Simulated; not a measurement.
# F6Rb2KCr, r2SCAN +U: a self-consistent calculation at fixed positions

Program: an electronic-structure code (development build), plane waves with its own PAW datasets. The cell matches entry 1532268 of the Crystallography Open Database, at 1.032 times its volume per atom.

## Input

Lengths are in Å, energies in eV and positions fractional. Keys for the starting density, mixing and convergence are left out.

```yaml
crystal:
  lattice:
    - [0.0, 4.454507, 4.454507]
    - [4.454507, 0.0, 4.454507]
    - [4.454507, 4.454507, 0.0]
  atoms:
    - { symbol: F, position: [0.78, 0.22, 0.22] }
    - { symbol: F, position: [0.22, 0.78, 0.22] }
    - { symbol: F, position: [0.22, 0.78, 0.78] }
    - { symbol: F, position: [0.78, 0.22, 0.78] }
    - { symbol: F, position: [0.22, 0.22, 0.78] }
    - { symbol: F, position: [0.78, 0.78, 0.22] }
    - { symbol: Rb, position: [0.25, 0.25, 0.25] }
    - { symbol: Rb, position: [0.75, 0.75, 0.75] }
    - { symbol: K, position: [0.5, 0.5, 0.5] }
    - { symbol: Cr, position: [0.0, 0.0, 0.0] }
kpoints:
  mp_grid: { grid: [4, 4, 4], shift: [0.0, 0.0, 0.0] }
magnetization:
  spin_polarized: true
scf:
  occupations: { method: fermi_dirac }
hamiltonian:
  pseudopotentials: { kind: paw }
  xc: r2scan
  hubbard:
    projectors: all-electron-ortho-atomic
    sites:
      - { species: Cr, l: d, u_eff: 4.76 }
      - { species: F, l: p, u_eff: 0.0 }
    v: [{ species: [Cr, F], l: [d, p], v: 0.75, r_cut: 2.352 }]
basis:
  ecutwfc: 500
```

## Result

- Free energy: -16351.9420 eV per cell, -1635.1942 eV per atom (its zero depends on the PAW datasets)
- Energy extrapolated to zero smearing: -16351.9420 eV per cell
- Valence electrons: 83
- k-points at the start of the run: 8
- Spin: collinear
- Total spin moment of the cell: about 3.0 μB

Electrons near each atom are the smooth valence density's integral over a sphere (radii in Å: F 0.96, Rb 1.40, K 1.40, Cr 1.40). The spheres may overlap, only waves up to 11 Å⁻¹ are summed, and the values aren't ionic charges. The spin moments are the program's own, from other spheres that don't overlap.

| Atom | Electrons | Spin moment, μB |
|---|---|---|
| F 1 | 6.74 | 0.00 |
| F 2 | 6.74 | 0.00 |
| F 3 | 6.74 | 0.00 |
| F 4 | 6.74 | 0.00 |
| F 5 | 6.74 | 0.00 |
| F 6 | 6.74 | 0.00 |
| Rb 7 | 7.44 | 0.00 |
| Rb 8 | 7.44 | 0.00 |
| K 9 | 7.93 | 0.00 |
| Cr 10 | 13.78 | 2.48 |

Long-wave Fourier components of the smooth valence density, as its integral over the cell times exp(-iG·r), in electrons:

| h k l | d, Å | Re | Im |
|---|---|---|---|
| 0 0 1 | 5.144 | 11.9 | 0.00 |
| 0 1 0 | 5.144 | 11.9 | 0.00 |
| 1 0 0 | 5.144 | 11.9 | 0.00 |
| 1 1 1 | 5.144 | 11.9 | 0.00 |
| 0 1 1 | 4.455 | 19.3 | 0.00 |
| 1 0 1 | 4.455 | 19.3 | 0.00 |
| 1 1 0 | 4.455 | 19.3 | 0.00 |
| 0 1 -1 | 3.150 | 13.8 | 0.00 |
| 1 0 -1 | 3.150 | 13.8 | 0.00 |
| 1 1 2 | 3.150 | 13.8 | 0.00 |
| 1 2 1 | 3.150 | 13.8 | 0.00 |
| 1 -1 0 | 3.150 | 13.8 | 0.00 |
| 2 1 1 | 3.150 | 13.8 | 0.00 |
| 0 1 2 | 2.686 | 2.26 | 0.00 |

This state isn't known to be the ground state.
